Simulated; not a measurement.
# Si3In3Zr3, r2SCAN: a self-consistent calculation at fixed positions

Program: an electronic-structure code (development build), plane waves with its own PAW datasets. The cell is a known structure type with other elements put in, at an estimated volume. It was generated, and needn't be a real material.

## Input

Lengths are in Å, energies in eV and positions fractional. Keys for the starting density, mixing and convergence are left out.

```yaml
crystal:
  lattice:
    - [3.586123, 6.211345, 0.0]
    - [-3.586123, 6.211345, 0.0]
    - [0.0, 0.0, 3.652214]
  atoms:
    - { symbol: Si, position: [0.0, 0.0, 0.5] }
    - { symbol: In, position: [0.74116, 0.25884, 0.0] }
    - { symbol: In, position: [0.25884, 0.0, 0.0] }
    - { symbol: In, position: [0.0, 0.74116, 0.0] }
    - { symbol: Zr, position: [0.40473, 0.59527, 0.5] }
    - { symbol: Zr, position: [0.59527, 0.0, 0.5] }
    - { symbol: Zr, position: [0.0, 0.40473, 0.5] }
    - { symbol: Si, position: [0.3333, 0.3334, 0.0] }
    - { symbol: Si, position: [0.6667, 0.6666, 0.0] }
kpoints:
  mp_grid: { grid: [3, 3, 5], shift: [0.0, 0.0, 0.0] }
magnetization:
  spin_polarized: false
scf:
  occupations: { method: fermi_dirac, width: 0.0421 }
  lower_state_search: "off"
hamiltonian:
  pseudopotentials: { kind: paw }
  xc: r2scan
basis:
  ecutwfc: 500
```

## Result

- Free energy: -31339.4708 eV per cell, -3482.1634 eV per atom (its zero depends on the PAW datasets)
- Energy extrapolated to zero smearing: -31339.4515 eV per cell
- Valence electrons: 87
- k-points at the start of the run: 12
- Spin: not polarised

Electrons near each atom are the smooth valence density's integral over a sphere (radii in Å: Si 1.40, In 1.40, Zr 1.40). The spheres may overlap, only waves up to 11 Å⁻¹ are summed, and the values aren't ionic charges.

| Atom | Electrons |
|---|---|
| Si 1 | 3.73 |
| In 2 | 11.78 |
| In 3 | 11.78 |
| In 4 | 11.78 |
| Zr 5 | 10.09 |
| Zr 6 | 10.09 |
| Zr 7 | 10.09 |
| Si 8 | 3.54 |
| Si 9 | 3.54 |

Long-wave Fourier components of the smooth valence density, as its integral over the cell times exp(-iG·r), in electrons:

| h k l | d, Å | Re | Im |
|---|---|---|---|
| 0 1 0 | 6.211 | 3.44 | 0.00 |
| 1 0 0 | 6.211 | 3.44 | 0.00 |
| 1 1 0 | 6.211 | 3.44 | 0.00 |
| 0 0 1 | 3.652 | 6.33 | 0.00 |
| 1 2 0 | 3.586 | -13.8 | -3.66 |
| 1 -1 0 | 3.586 | -13.8 | -3.66 |
| 2 1 0 | 3.586 | -13.8 | 3.66 |
| 0 1 1 | 3.148 | 8.55 | 0.00 |
| 0 1 -1 | 3.148 | 8.55 | 0.00 |
| 1 1 1 | 3.148 | 8.55 | 0.00 |
| 1 1 -1 | 3.148 | 8.55 | 0.00 |
| 1 0 1 | 3.148 | 8.55 | 0.00 |
| 1 0 -1 | 3.148 | 8.55 | 0.00 |
| 0 2 0 | 3.106 | 2.95 | 0.00 |

This state isn't known to be the ground state.
